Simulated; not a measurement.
# Se4Ge2Tl, RPBE with spin-orbit coupling: a self-consistent calculation at fixed positions

Program: an electronic-structure code (development build), plane waves with its own PAW datasets. The cell is a known structure type with other elements put in, at an estimated volume. It was generated, and needn't be a real material.

## Input

Lengths are in Å, energies in eV and positions fractional. Keys for the starting density, mixing and convergence are left out.

```yaml
crystal:
  lattice:
    - [0.0, 5.707751, 0.0]
    - [5.707751, 0.0, 0.0]
    - [2.853875, 2.853875, -5.706751]
  atoms:
    - { symbol: Se, position: [0.35, 0.39, 0.74] }
    - { symbol: Se, position: [0.61, 0.09, 0.26] }
    - { symbol: Se, position: [0.91, 0.87, 0.74] }
    - { symbol: Se, position: [0.13, 0.65, 0.26] }
    - { symbol: Ge, position: [0.75, 0.25, 0.5] }
    - { symbol: Tl, position: [0.0, 0.0, 0.0] }
    - { symbol: Ge, position: [0.5, 0.5, 0.0] }
kpoints:
  mp_grid: { grid: [4, 4, 3], shift: [0.5, 0.5, 0.5] }
magnetization:
  noncollinear: true
  spin_orbit: true
scf:
  occupations: { method: cold, width: 0.2154 }
hamiltonian:
  pseudopotentials: { kind: paw_fr }
  xc: rpbe
total_charge: 2
basis:
  ecutwfc: 420
```

## Result

- Free energy: -42012.4704 eV per cell, -6001.7815 eV per atom (its zero depends on the PAW datasets)
- Energy extrapolated to zero smearing: -42012.4572 eV per cell
- Valence electrons: 103
- k-points at the start of the run: 24
- Spin: spinor wavefunctions, with every site's spin moment under 0.01 μB

Electrons near each atom are the smooth valence density's integral over a sphere (radii in Å: Se 1.40, Ge 1.40, Tl 1.40). The spheres may overlap, only waves up to 11 Å⁻¹ are summed, and the values aren't ionic charges.

| Atom | Electrons |
|---|---|
| Se 1 | 14.92 |
| Se 2 | 14.91 |
| Se 3 | 14.92 |
| Se 4 | 14.92 |
| Ge 5 | 12.58 |
| Tl 6 | 11.58 |
| Ge 7 | 12.57 |

Long-wave Fourier components of the smooth valence density, as its integral over the cell times exp(-iG·r), in electrons:

| h k l | d, Å | Re | Im |
|---|---|---|---|
| 0 0 1 | 5.707 | 6.99 | 0.00 |
| 0 1 0 | 5.105 | 0.57 | -6.80 |
| 0 1 1 | 5.105 | 0.57 | 6.80 |
| 1 0 0 | 5.105 | 0.57 | 6.80 |
| 1 0 1 | 5.105 | 0.57 | -6.80 |
| 1 1 1 | 4.036 | 8.14 | 0.00 |
| 1 -1 0 | 4.036 | 8.14 | 0.00 |
| 1 1 0 | 3.295 | 27.7 | 45.0 |
| 1 1 2 | 3.295 | 27.7 | -45.0 |
| 1 -1 1 | 3.295 | 27.7 | 45.0 |
| 1 -1 -1 | 3.295 | 27.7 | -45.0 |
| 0 1 2 | 3.166 | -4.68 | -13.2 |
| 1 0 2 | 3.166 | -4.68 | 13.2 |
| 1 0 -1 | 3.166 | -4.68 | -13.2 |

This state isn't known to be the ground state.
